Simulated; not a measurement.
# Cd4Pr4, r2SCAN: a self-consistent calculation at fixed positions

Program: an electronic-structure code (development build), plane waves with its own PAW datasets. The cell is a crystal's, with a point defect. It was generated, and needn't be a real material.

## Input

Lengths are in Å, energies in eV and positions fractional. Keys for the starting density, mixing and convergence are left out.

```yaml
crystal:
  lattice:
    - [7.83955, 3.906461, 0.015717]
    - [0.064678, 7.683567, -0.159969]
    - [0.047851, -0.079985, 3.844576]
  atoms:
    - { symbol: Cd, position: [0.006978, 0.023034, 0.037428] }
    - { symbol: Cd, position: [0.007481, 0.510561, 0.983422] }
    - { symbol: Pr, position: [0.514884, 0.251279, 0.966886], spin: 2.0 }
    - { symbol: Cd, position: [0.5266, 0.725691, 0.047152] }
    - { symbol: Pr, position: [0.239296, 0.148538, 0.483802], spin: 2.0 }
    - { symbol: Pr, position: [0.269579, 0.605324, 0.554173], spin: 2.0 }
    - { symbol: Cd, position: [0.739666, 0.393219, 0.525915] }
    - { symbol: Pr, position: [0.788334, 0.869251, 0.496749], spin: 2.0 }
kpoints:
  mp_grid: { grid: [3, 3, 5], shift: [0.5, 0.5, 0.5] }
magnetization:
  spin_polarized: true
scf:
  occupations: { method: fermi_dirac }
hamiltonian:
  pseudopotentials: { kind: paw }
  xc: r2scan
basis:
  ecutwfc: 500
```

## Result

- Free energy: -60868.9981 eV per cell, -7608.6248 eV per atom (its zero depends on the PAW datasets)
- Energy extrapolated to zero smearing: -60868.7413 eV per cell
- Valence electrons: 132
- k-points at the start of the run: 23
- Spin: collinear
- Total spin moment of the cell: about 12.6 μB

Electrons near each atom are the smooth valence density's integral over a sphere (radii in Å: Cd 1.40, Pr 1.40). The spheres may overlap, only waves up to 11 Å⁻¹ are summed, and the values aren't ionic charges. The spin moments are the program's own, from other spheres that don't overlap.

| Atom | Electrons | Spin moment, μB |
|---|---|---|
| Cd 1 | 18.77 | 0.04 |
| Cd 2 | 18.82 | 0.04 |
| Pr 3 | 10.62 | 2.68 |
| Cd 4 | 18.73 | 0.00 |
| Pr 5 | 10.49 | 2.59 |
| Pr 6 | 10.53 | 2.57 |
| Cd 7 | 18.69 | -0.01 |
| Pr 8 | 10.49 | 2.57 |

Long-wave Fourier components of the smooth valence density, as the integral over the cell of the density times exp(-iG·r), in electrons:

| h k l | d, Å | Re | Im |
|---|---|---|---|
| 1 0 0 | 7.804 | 8.57 | 9.68 |
| 1 1 0 | 6.938 | 6.43 | -12.9 |
| 0 1 0 | 6.842 | -12.2 | 0.34 |
| 2 1 0 | 4.343 | 3.85 | 15.0 |
| 1 -1 0 | 4.273 | 5.05 | 1.83 |
| 2 0 0 | 3.902 | 16.2 | -7.02 |
| 0 0 1 | 3.841 | 15.5 | -0.86 |
| 1 2 0 | 3.839 | 15.3 | -2.05 |
| 1 0 1 | 3.481 | 7.97 | -6.04 |
| 2 2 0 | 3.469 | 3.68 | -14.4 |
| 0 2 0 | 3.421 | 10.5 | -2.23 |
| 0 1 -1 | 3.421 | 0.52 | 20.3 |
| 1 0 -1 | 3.412 | 8.36 | -6.93 |
| 1 1 -1 | 3.399 | 1.10 | -2.65 |

This state isn't known to be the ground state. An open f shell has many self-consistent states, and a run often ends in a higher one.
